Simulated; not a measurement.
# Pt4Re4, a composed functional: a self-consistent calculation at fixed positions

Program: an electronic-structure code (development build), plane waves with its own PAW datasets. The cell is disordered. It was generated, and needn't be a real material.

## Input

Lengths are in Å, energies in eV and positions fractional. Keys for the starting density, mixing and convergence are left out.

```yaml
crystal:
  lattice:
    - [4.610909, 0.997603, -0.702456]
    - [-0.466748, 5.266051, -0.08983]
    - [0.064157, -0.611022, 4.786877]
  atoms:
    - { symbol: Pt, position: [0.122374, 0.199272, 0.062217] }
    - { symbol: Pt, position: [0.509084, 0.421865, 0.447513] }
    - { symbol: Pt, position: [0.872869, 0.640916, 0.758282] }
    - { symbol: Pt, position: [0.656383, 0.945476, 0.203084] }
    - { symbol: Re, position: [0.190675, 0.759668, 0.20705] }
    - { symbol: Re, position: [0.594877, 0.329972, 0.946542] }
    - { symbol: Re, position: [0.002058, 0.193214, 0.54242] }
    - { symbol: Re, position: [0.354707, 0.829471, 0.74346] }
kpoints:
  mp_grid: { grid: [4, 4, 4], shift: [0.0, 0.5, 0.5] }
magnetization:
  spin_polarized: false
scf:
  occupations: { method: fermi_dirac, width: 0.0415 }
  lower_state_search: "off"
hamiltonian:
  pseudopotentials: { kind: paw }
  xc:
    exchange: { pbe: { weight: 1.0, kappa: 0.87, mu: 0.1674 } }
    correlation: { pbe: { weight: 1.0, beta: 0.041 } }
basis:
  ecutwfc: 420
```

## Result

- Free energy: -93081.2864 eV per cell, -11635.1608 eV per atom (its zero depends on the PAW datasets)
- Energy extrapolated to zero smearing: -93081.2654 eV per cell
- Valence electrons: 132
- k-points at the start of the run: 32
- Spin: not polarised

Electrons near each atom are the smooth valence density's integral over a sphere (radii in Å: Pt 1.40, Re 1.40). The spheres may overlap, only waves up to 11 Å⁻¹ are summed, and the values aren't ionic charges.

| Atom | Electrons |
|---|---|
| Pt 1 | 17.74 |
| Pt 2 | 17.84 |
| Pt 3 | 17.62 |
| Pt 4 | 17.58 |
| Re 5 | 14.20 |
| Re 6 | 14.04 |
| Re 7 | 14.17 |
| Re 8 | 14.24 |

Long-wave Fourier components of the smooth valence density, as its integral over the cell times exp(-iG·r), in electrons:

| h k l | d, Å | Re | Im |
|---|---|---|---|
| 0 1 0 | 5.203 | 1.04 | -3.87 |
| 0 0 1 | 4.726 | 6.98 | -2.28 |
| 1 0 0 | 4.682 | -2.82 | -0.40 |
| 0 1 -1 | 3.742 | 15.7 | 13.3 |
| 1 1 0 | 3.678 | 8.79 | -8.30 |
| 1 0 -1 | 3.596 | 7.57 | -8.57 |
| 1 -1 0 | 3.312 | 4.15 | -3.95 |
| 0 1 1 | 3.297 | 3.09 | -13.5 |
| 1 1 -1 | 3.238 | -26.0 | 6.09 |
| 1 0 1 | 3.110 | -1.56 | 4.14 |
| 1 -1 -1 | 2.740 | -20.8 | -0.02 |
| 1 -1 1 | 2.686 | 10.1 | -5.90 |
| 1 1 1 | 2.653 | 2.48 | -4.08 |
| 0 2 0 | 2.602 | -16.4 | 6.90 |

This state isn't known to be the ground state.
